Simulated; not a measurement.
# P2Ni2Eu, a composed functional: a self-consistent calculation at fixed positions

Program: an electronic-structure code (development build), plane waves with its own PAW datasets. The cell is strained, with displaced atoms. It was generated, and needn't be a real material.

## Input

Lengths are in Å, energies in eV and positions fractional. Keys for the starting density, mixing and convergence are left out.

```yaml
crystal:
  lattice:
    - [0.012003, 3.841801, 0.022017]
    - [3.96205, 0.012003, 0.015002]
    - [1.96899, 1.900432, -4.693425]
  atoms:
    - { symbol: P, position: [0.378659, 0.410236, 0.242072] }
    - { symbol: P, position: [0.626123, 0.609599, 0.780284] }
    - { symbol: Ni, position: [0.738651, 0.355001, 0.511397] }
    - { symbol: Ni, position: [0.22604, 0.783653, 0.460877] }
    - { symbol: Eu, position: [0.065001, 0.006383, 0.005723] }
kpoints:
  mp_grid: { grid: [5, 5, 4], shift: [0.5, 0.0, 0.0] }
magnetization:
  spin_polarized: false
scf:
  occupations: { method: fermi_dirac }
  lower_state_search: "off"
hamiltonian:
  pseudopotentials: { kind: paw }
  xc: { exchange: rpbe, correlation: lyp }
basis:
  ecutwfc: 420
```

## Result

- Free energy: -21975.6378 eV per cell, -4395.1276 eV per atom (its zero depends on the PAW datasets)
- Energy extrapolated to zero smearing: -21975.4015 eV per cell
- Valence electrons: 63
- k-points at the start of the run: 51
- Spin: not polarised

Electrons near each atom are the smooth valence density's integral over a sphere (radii in Å: P 1.39, Ni 1.38, Eu 1.40). The spheres may overlap, only waves up to 11 Å⁻¹ are summed, and the values aren't ionic charges.

| Atom | Electrons |
|---|---|
| P 1 | 5.24 |
| P 2 | 5.36 |
| Ni 3 | 18.28 |
| Ni 4 | 18.18 |
| Eu 5 | 14.99 |

Long-wave Fourier components of the smooth valence density, as the integral over the cell of the density times exp(-iG·r), in electrons:

| h k l | d, Å | Re | Im |
|---|---|---|---|
| 0 0 1 | 4.712 | -17.5 | -3.26 |
| 0 1 0 | 3.662 | 1.18 | 2.63 |
| 0 1 1 | 3.642 | 18.3 | -4.20 |
| 1 0 0 | 3.571 | 7.82 | -4.27 |
| 1 0 1 | 3.543 | 0.47 | -5.63 |
| 1 1 1 | 2.766 | -12.4 | 1.05 |
| 1 -1 0 | 2.750 | -10.8 | -16.5 |
| 0 1 -1 | 2.470 | 10.3 | -0.82 |
| 0 1 2 | 2.452 | -3.15 | 2.13 |
| 1 0 -1 | 2.445 | 11.4 | -2.68 |
| 1 0 2 | 2.418 | 15.9 | -1.30 |
| 1 1 0 | 2.400 | 29.2 | -10.7 |
| 1 -1 -1 | 2.378 | 27.2 | 7.57 |
| 1 -1 1 | 2.372 | 26.5 | 11.2 |

A later search on this cell and these settings reached a state 1.6 meV per atom lower, so the state above isn't the ground state. Spin polarisation was switched off, and a magnetic state may lie much lower.
